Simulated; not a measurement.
# Sn4F8N8H16, a composed functional: a self-consistent calculation at fixed positions

Program: an electronic-structure code (development build), plane waves with its own PAW datasets. The cell is strained, with displaced atoms. It was generated, and needn't be a real material.

## Input

Lengths are in Å, energies in eV and positions fractional. Keys for the starting density, mixing and convergence are left out.

```yaml
crystal:
  lattice:
    - [0.01111, 6.587628, 0.088897]
    - [4.283708, -1.573709, 5.080675]
    - [6.8032, -1.701821, -4.780474]
  atoms:
    - { symbol: Sn, position: [0.010585, 0.010441, 0.010887] }
    - { symbol: Sn, position: [0.989067, 0.506468, 0.488857] }
    - { symbol: Sn, position: [0.48869, 0.97723, 0.998275] }
    - { symbol: Sn, position: [0.495717, 0.505815, 0.500948] }
    - { symbol: F, position: [0.432876, 0.486348, 0.246662] }
    - { symbol: F, position: [0.432976, 0.013143, 0.757772] }
    - { symbol: F, position: [0.968937, 0.506425, 0.275088] }
    - { symbol: F, position: [0.936006, 0.986474, 0.760419] }
    - { symbol: F, position: [0.067667, 0.991868, 0.244068] }
    - { symbol: F, position: [0.056392, 0.515293, 0.737643] }
    - { symbol: F, position: [0.565166, 0.004835, 0.24228] }
    - { symbol: F, position: [0.560895, 0.490087, 0.732637] }
    - { symbol: "N", position: [0.286092, 0.718841, 0.473392] }
    - { symbol: "N", position: [0.279525, 0.21023, 0.977748] }
    - { symbol: "N", position: [0.819175, 0.720946, 0.485572] }
    - { symbol: "N", position: [0.80304, 0.233151, 0.983967] }
    - { symbol: "N", position: [0.201658, 0.776903, 0.011413] }
    - { symbol: "N", position: [0.20043, 0.26802, 0.507304] }
    - { symbol: "N", position: [0.69701, 0.787799, 0.015188] }
    - { symbol: "N", position: [0.695524, 0.274295, 0.519305] }
    - { symbol: H, position: [0.325359, 0.807239, 0.397804] }
    - { symbol: H, position: [0.297294, 0.324518, 0.87814] }
    - { symbol: H, position: [0.80466, 0.833907, 0.393285] }
    - { symbol: H, position: [0.802329, 0.331144, 0.897743] }
    - { symbol: H, position: [0.191564, 0.691917, 0.093831] }
    - { symbol: H, position: [0.201922, 0.182446, 0.597373] }
    - { symbol: H, position: [0.694321, 0.657251, 0.082085] }
    - { symbol: H, position: [0.689041, 0.154324, 0.613366] }
    - { symbol: H, position: [0.342074, 0.807027, 0.597024] }
    - { symbol: H, position: [0.373391, 0.322725, 0.09428] }
    - { symbol: H, position: [0.871444, 0.821341, 0.57622] }
    - { symbol: H, position: [0.845956, 0.315739, 0.0948] }
    - { symbol: H, position: [0.134796, 0.673786, 0.907165] }
    - { symbol: H, position: [0.147484, 0.18479, 0.414919] }
    - { symbol: H, position: [0.639189, 0.688049, 0.914916] }
    - { symbol: H, position: [0.67402, 0.215973, 0.421095] }
kpoints:
  mp_grid: { grid: [3, 3, 2], shift: [0.0, 0.0, 0.0] }
magnetization:
  spin_polarized: false
scf:
  occupations: { method: tetrahedron }
  lower_state_search: "off"
hamiltonian:
  pseudopotentials: { kind: paw }
  xc: { exchange: { slater: 0.77, b88: 0.23 }, correlation: lda }
basis:
  ecutwfc: 420
```

## Result

- Free energy: -33400.9218 eV per cell, -927.8034 eV per atom (its zero depends on the PAW datasets)
- Valence electrons: 168
- k-points at the start of the run: 10
- Spin: not polarised

Electrons near each atom are the smooth valence density's integral over a sphere (radii in Å: Sn 1.40, F 0.96, N 1.02, H 0.66). The spheres may overlap, only waves up to 11 Å⁻¹ are summed, and the values aren't ionic charges.

| Atom | Electrons |
|---|---|
| Sn 1 | 12.64 |
| Sn 2 | 12.97 |
| Sn 3 | 12.60 |
| Sn 4 | 12.52 |
| F 5 | 6.66 |
| F 6 | 6.70 |
| F 7 | 6.81 |
| F 8 | 6.67 |
| F 9 | 6.72 |
| F 10 | 6.68 |
| F 11 | 6.68 |
| F 12 | 6.73 |
| N 13 | 5.30 |
| N 14 | 5.07 |
| N 15 | 5.30 |
| N 16 | 5.25 |
| N 17 | 5.39 |
| N 18 | 5.41 |
| N 19 | 5.27 |
| N 20 | 5.30 |
| H 21 | 1.30 |
| H 22 | 0.82 |
| H 23 | 0.91 |
| H 24 | 1.14 |
| H 25 | 1.33 |
| H 26 | 1.20 |
| H 27 | 0.99 |
| H 28 | 0.84 |
| H 29 | 0.64 |
| H 30 | 0.58 |
| H 31 | 0.88 |
| H 32 | 0.79 |
| H 33 | 0.71 |
| H 34 | 1.00 |
| H 35 | 0.79 |
| H 36 | 1.11 |

Long-wave Fourier components of the smooth valence density, as its integral over the cell times exp(-iG·r), in electrons:

| h k l | d, Å | Re | Im |
|---|---|---|---|
| 0 0 1 | 8.271 | -0.88 | -1.33 |
| 0 1 0 | 6.637 | 0.25 | 1.70 |
| 1 0 0 | 6.318 | 1.90 | -3.13 |
| 1 0 -1 | 5.537 | 0.53 | -0.06 |
| 0 1 1 | 5.416 | 54.0 | 0.54 |
| 1 -1 0 | 5.110 | -0.88 | -2.58 |
| 0 1 -1 | 4.966 | 45.4 | 0.07 |
| 1 -1 -1 | 4.843 | -1.82 | 2.36 |
| 1 0 1 | 4.626 | -3.00 | -3.55 |
| 1 1 0 | 4.181 | -0.13 | 0.14 |
| 0 0 2 | 4.136 | 27.3 | 1.25 |
| 1 -1 1 | 3.978 | 3.13 | 3.06 |
| 1 1 -1 | 3.834 | 0.09 | -4.57 |
| 1 0 -2 | 3.795 | -0.22 | -2.78 |

This state isn't known to be the ground state.
